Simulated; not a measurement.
# Mn2TaPt3, a composed functional: a self-consistent calculation at fixed positions

Program: an electronic-structure code (development build), plane waves with its own PAW datasets. The cell is a known structure type with other elements put in, then strained and with its atoms displaced. It was generated, and needn't be a real material.

## Input

Lengths are in Å, energies in eV and positions fractional. Keys for the starting density, mixing and convergence are left out.

```yaml
crystal:
  lattice:
    - [2.941898, 5.263814, -0.211071]
    - [-2.920122, 5.251241, 0.041802]
    - [-0.170039, -0.065715, 4.165628]
  atoms:
    - { symbol: Mn, position: [0.269016, 0.417506, 0.54846], spin: 4.5 }
    - { symbol: Mn, position: [0.685813, 0.681414, 0.442343], spin: -4.5 }
    - { symbol: Ta, position: [0.949673, 0.06946, 0.984248] }
    - { symbol: Pt, position: [0.503557, 0.53184, 0.910488] }
    - { symbol: Pt, position: [0.539173, 0.998945, 0.066646] }
    - { symbol: Pt, position: [0.019214, 0.491642, 0.049855] }
kpoints:
  mp_grid: { grid: [2, 2, 3], shift: [0, 0, 0] }
magnetization:
  spin_polarized: true
scf:
  occupations: { method: fermi_dirac }
hamiltonian:
  pseudopotentials: { kind: paw }
  xc:
    exchange: pbe
    correlation: pbe
    exx: { coeff: 0.309, omega: 0.119 }
basis:
  ecutwfc: 420
```

## Result

The hybrid ran on the mesh above. Its free energy and density were then corrected to a 4×4×4 mesh, by adding the change that a PBE run showed between the two meshes.

- Free energy: -55304.4010 eV per cell, -9217.4002 eV per atom (its zero depends on the PAW datasets)
- Valence electrons: 97
- k-points at the start of the run: 8
- Spin: collinear
- Total spin moment of the cell: about -1.6 μB

Electrons near each atom are the smooth valence density's integral over a sphere (radii in Å: Mn 1.40, Ta 1.40, Pt 1.40). The spheres may overlap, only waves up to 11 Å⁻¹ are summed, and the values aren't ionic charges. The spin moments are the program's own, from other spheres that don't overlap.

| Atom | Electrons | Spin moment, μB |
|---|---|---|
| Mn 1 | 14.30 | 4.18 |
| Mn 2 | 14.45 | -4.03 |
| Ta 3 | 10.65 | -0.90 |
| Pt 4 | 17.07 | 0.02 |
| Pt 5 | 17.09 | -0.13 |
| Pt 6 | 17.15 | 0.00 |

Long-wave Fourier components of the smooth valence density, as its integral over the cell times exp(-iG·r), in electrons:

| h k l | d, Å | Re | Im |
|---|---|---|---|
| 1 1 0 | 5.255 | -19.0 | 2.45 |
| 1 0 0 | 5.114 | -11.9 | 4.36 |
| 0 1 0 | 5.105 | -22.4 | 3.43 |
| 0 0 1 | 4.153 | 23.0 | -2.37 |
| 1 0 -1 | 3.373 | -4.60 | 8.39 |
| 0 1 1 | 3.317 | 13.4 | -13.7 |
| 1 1 -1 | 3.310 | 8.86 | -18.4 |
| 1 1 1 | 3.209 | 2.82 | 14.6 |
| 0 1 -1 | 3.134 | 5.18 | 2.29 |
| 1 0 1 | 3.093 | 9.40 | 1.06 |
| 2 1 0 | 3.008 | 14.2 | 0.30 |
| 1 2 0 | 3.002 | 13.7 | -6.01 |
| 1 -1 0 | 2.923 | 10.4 | 18.6 |
| 2 2 0 | 2.628 | 23.9 | -8.25 |

This state isn't known to be the ground state.
